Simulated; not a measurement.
# EuAs, a composed functional: a self-consistent calculation at fixed positions

Program: an electronic-structure code (development build), plane waves with its own PAW datasets. The cell is a known structure type with other elements put in, then strained and with its atoms displaced. It was generated, and needn't be a real material.

## Input

Lengths are in Å, energies in eV and positions fractional. Keys for the starting density, mixing and convergence are left out.

```yaml
crystal:
  lattice:
    - [-0.025638, 3.072624, 3.067759]
    - [3.03977, 0.006216, 3.035904]
    - [3.026391, 3.027391, 0.019595]
  atoms:
    - { symbol: Eu, position: [0.038971, 0.004603, 0.950795] }
    - { symbol: As, position: [0.507225, 0.467182, 0.515771] }
kpoints:
  mp_grid: { grid: [5, 5, 5], shift: [0.0, 0.0, 0.5] }
magnetization:
  spin_polarized: false
scf:
  occupations: { method: fermi_dirac, width: 0.0101 }
  lower_state_search: "off"
hamiltonian:
  pseudopotentials: { kind: paw }
  xc: { exchange: rpbe, correlation: none }
basis:
  ecutwfc: 420
```

## Result

- Free energy: -13493.4864 eV per cell, -6746.7432 eV per atom (its zero depends on the PAW datasets)
- Energy extrapolated to zero smearing: -13493.4864 eV per cell
- Valence electrons: 32
- k-points at the start of the run: 63
- Spin: not polarised

Electrons near each atom are the smooth valence density's integral over a sphere (radii in Å: Eu 1.40, As 1.40). The spheres may overlap, only waves up to 11 Å⁻¹ are summed, and the values aren't ionic charges.

| Atom | Electrons |
|---|---|
| Eu 1 | 14.67 |
| As 2 | 14.18 |

Long-wave Fourier components of the smooth valence density, as its integral over the cell times exp(-iG·r), in electrons:

| h k l | d, Å | Re | Im |
|---|---|---|---|
| 1 0 0 | 3.555 | -0.61 | -2.16 |
| 1 1 1 | 3.516 | -0.29 | -0.31 |
| 0 1 0 | 3.506 | -0.07 | -2.62 |
| 0 0 1 | 3.486 | -0.78 | 4.42 |
| 1 0 1 | 3.046 | 19.8 | -0.86 |
| 0 1 1 | 3.046 | 19.5 | 3.77 |
| 1 1 0 | 3.042 | 19.4 | -0.97 |
| 2 1 1 | 2.171 | 14.2 | -1.26 |
| 1 -1 0 | 2.168 | 13.9 | -3.34 |
| 1 0 -1 | 2.156 | 13.2 | -3.06 |
| 1 2 1 | 2.148 | 13.9 | 2.06 |
| 1 1 2 | 2.140 | 13.7 | 1.92 |
| 0 1 -1 | 2.135 | 13.3 | 0.12 |
| 2 0 1 | 1.852 | -1.29 | 0.27 |

A later search on this cell and these settings reached a lower state, so the state above isn't the ground state.
